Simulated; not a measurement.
# H4O4Pb4Br4, a composed functional: a self-consistent calculation at fixed positions

Program: an electronic-structure code (development build), plane waves with its own PAW datasets. The cell is strained, with displaced atoms. It was generated, and needn't be a real material.

## Input

Lengths are in Å, energies in eV and positions fractional. Keys for the starting density, mixing and convergence are left out.

```yaml
crystal:
  lattice:
    - [7.337119, -0.034996, -0.108799]
    - [-0.019358, 4.005702, -0.018263]
    - [-0.147523, -0.044769, 9.961063]
  atoms:
    - { symbol: H, position: [0.300963, 0.250495, 0.382678] }
    - { symbol: H, position: [0.204993, 0.743355, 0.882908] }
    - { symbol: H, position: [0.796391, 0.250806, 0.114765] }
    - { symbol: H, position: [0.704187, 0.745492, 0.618293] }
    - { symbol: O, position: [0.377367, 0.252654, 0.458352] }
    - { symbol: O, position: [0.121024, 0.748595, 0.963473] }
    - { symbol: O, position: [0.878253, 0.256787, 0.037303] }
    - { symbol: O, position: [0.622286, 0.75337, 0.534089] }
    - { symbol: Pb, position: [0.190801, 0.248234, 0.08445] }
    - { symbol: Pb, position: [0.310071, 0.752984, 0.58519] }
    - { symbol: Pb, position: [0.692474, 0.256832, 0.412184] }
    - { symbol: Pb, position: [0.811416, 0.738396, 0.917304] }
    - { symbol: Br, position: [0.055771, 0.753795, 0.323879] }
    - { symbol: Br, position: [0.44711, 0.258287, 0.824308] }
    - { symbol: Br, position: [0.553357, 0.757181, 0.17896] }
    - { symbol: Br, position: [0.946579, 0.247887, 0.679804] }
kpoints:
  mp_grid: { grid: [3, 5, 2], shift: [0.5, 0.5, 0.0] }
magnetization:
  spin_polarized: false
scf:
  occupations: { method: fermi_dirac, width: 0.0742 }
  lower_state_search: "off"
hamiltonian:
  pseudopotentials: { kind: paw }
  xc: { exchange: r2scan, correlation: pbe }
basis:
  ecutwfc: 500
```

## Result

- Free energy: -61192.8380 eV per cell, -3824.5524 eV per atom (its zero depends on the PAW datasets)
- Energy extrapolated to zero smearing: -61192.8380 eV per cell
- Valence electrons: 112
- k-points at the start of the run: 16
- Spin: not polarised

Electrons near each atom are the smooth valence density's integral over a sphere (radii in Å: H 0.66, O 0.95, Pb 1.40, Br 1.40). The spheres may overlap, only waves up to 11 Å⁻¹ are summed, and the values aren't ionic charges.

| Atom | Electrons |
|---|---|
| H 1 | 1.17 |
| H 2 | 0.91 |
| H 3 | 0.99 |
| H 4 | 0.93 |
| O 5 | 5.92 |
| O 6 | 5.84 |
| O 7 | 5.88 |
| O 8 | 5.83 |
| Pb 9 | 11.84 |
| Pb 10 | 11.81 |
| Pb 11 | 11.82 |
| Pb 12 | 11.85 |
| Br 13 | 6.12 |
| Br 14 | 6.12 |
| Br 15 | 6.12 |
| Br 16 | 6.12 |

Long-wave Fourier components of the smooth valence density, as its integral over the cell times exp(-iG·r), in electrons:

| h k l | d, Å | Re | Im |
|---|---|---|---|
| 0 0 1 | 9.957 | 0.30 | -0.59 |
| 1 0 0 | 7.334 | 0.19 | -0.04 |
| 1 0 -1 | 5.991 | 21.3 | -0.23 |
| 1 0 1 | 5.823 | 21.6 | 0.39 |
| 0 0 2 | 4.979 | 27.6 | 0.77 |
| 1 0 -2 | 4.177 | 18.2 | 0.24 |
| 1 0 2 | 4.064 | -17.3 | -0.23 |
| 0 1 0 | 4.005 | -0.96 | -0.03 |
| 0 1 -1 | 3.728 | 9.54 | 0.16 |
| 0 1 1 | 3.704 | -10.9 | -0.64 |
| 2 0 0 | 3.667 | -15.1 | 0.35 |
| 1 -1 0 | 3.530 | -0.25 | -1.00 |
| 1 1 0 | 3.501 | -0.11 | -1.03 |
| 2 0 -1 | 3.475 | 14.8 | -0.29 |

This state isn't known to be the ground state.
